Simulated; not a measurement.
# Os5Sm, PBE +U: a self-consistent calculation at fixed positions

Program: an electronic-structure code (development build), plane waves with its own PAW datasets. The cell is a known structure type with other elements put in, at an estimated volume. It was generated, and needn't be a real material.

## Input

Lengths are in Å, energies in eV and positions fractional. Keys for the starting density, mixing and convergence are left out.

```yaml
crystal:
  lattice:
    - [5.21603, 0.0, 0.0]
    - [-2.608015, 4.517218, 0.0]
    - [0.0, 0.0, 4.12285]
  atoms:
    - { symbol: Os, position: [0.3333, 0.6667, 0.0] }
    - { symbol: Os, position: [0.6666, 0.3333, 0.0] }
    - { symbol: Os, position: [0.5, 0.0, 0.5] }
    - { symbol: Os, position: [0.5, 0.5, 0.5] }
    - { symbol: Os, position: [0.0, 0.5, 0.5] }
    - { symbol: Sm, position: [0.0, 0.0, 0.0] }
kpoints:
  mp_grid: { grid: [4, 4, 5], shift: [0.0, 0.0, 0.0] }
magnetization:
  spin_polarized: false
scf:
  occupations: { method: fermi_dirac }
hamiltonian:
  pseudopotentials: { kind: paw }
  xc: pbe
  hubbard:
    projectors: all-electron-ortho-atomic
    sites:
      - { species: Os, l: d, u_eff: 2.26 }
      - { species: Sm, l: f, u_eff: 7.33 }
basis:
  ecutwfc: 420
```

## Result

- Free energy: -65145.8416 eV per cell, -10857.6403 eV per atom (its zero depends on the PAW datasets)
- Energy extrapolated to zero smearing: -65145.7008 eV per cell
- Valence electrons: 96
- k-points at the start of the run: 42 (the crystal's symmetry wasn't imposed)
- Spin: not polarised

Electrons near each atom are the smooth valence density's integral over a sphere (radii in Å: Os 1.40, Sm 1.40). The spheres may overlap, only waves up to 11 Å⁻¹ are summed, and the values aren't ionic charges.

| Atom | Electrons |
|---|---|
| Os 1 | 15.31 |
| Os 2 | 15.31 |
| Os 3 | 15.37 |
| Os 4 | 15.38 |
| Os 5 | 15.38 |
| Sm 6 | 13.92 |

Eigenvalues of the Hubbard occupation matrices (for one spin):

- Os 1 5d: 0.69 0.69 0.70 0.70 0.70
- Os 2 5d: 0.69 0.69 0.70 0.70 0.70
- Os 3 5d: 0.65 0.68 0.70 0.70 0.74
- Os 4 5d: 0.65 0.68 0.70 0.70 0.74
- Os 5 5d: 0.65 0.68 0.70 0.70 0.74
- Sm 6 4f: 0.00 0.00 0.00 0.01 0.85 0.97 0.97

Long-wave Fourier components of the smooth valence density, as its integral over the cell times exp(-iG·r), in electrons:

| h k l | d, Å | Re | Im |
|---|---|---|---|
| 0 1 0 | 4.517 | -12.7 | 0.00 |
| 1 0 0 | 4.517 | -12.7 | 0.00 |
| 1 -1 0 | 4.517 | -12.7 | 0.00 |
| 0 0 1 | 4.123 | -0.46 | 0.00 |
| 0 1 1 | 3.045 | 8.85 | 0.00 |
| 0 1 -1 | 3.045 | 8.85 | 0.00 |
| 1 0 1 | 3.045 | 8.84 | 0.00 |
| 1 0 -1 | 3.045 | 8.84 | 0.00 |
| 1 -1 1 | 3.045 | 8.84 | 0.00 |
| 1 -1 -1 | 3.045 | 8.84 | 0.00 |
| 1 1 0 | 2.608 | 15.1 | 0.00 |
| 1 -2 0 | 2.608 | 15.1 | 0.00 |
| 2 -1 0 | 2.608 | 15.1 | 0.01 |
| 0 2 0 | 2.259 | 18.7 | 0.00 |

This state isn't known to be the ground state.
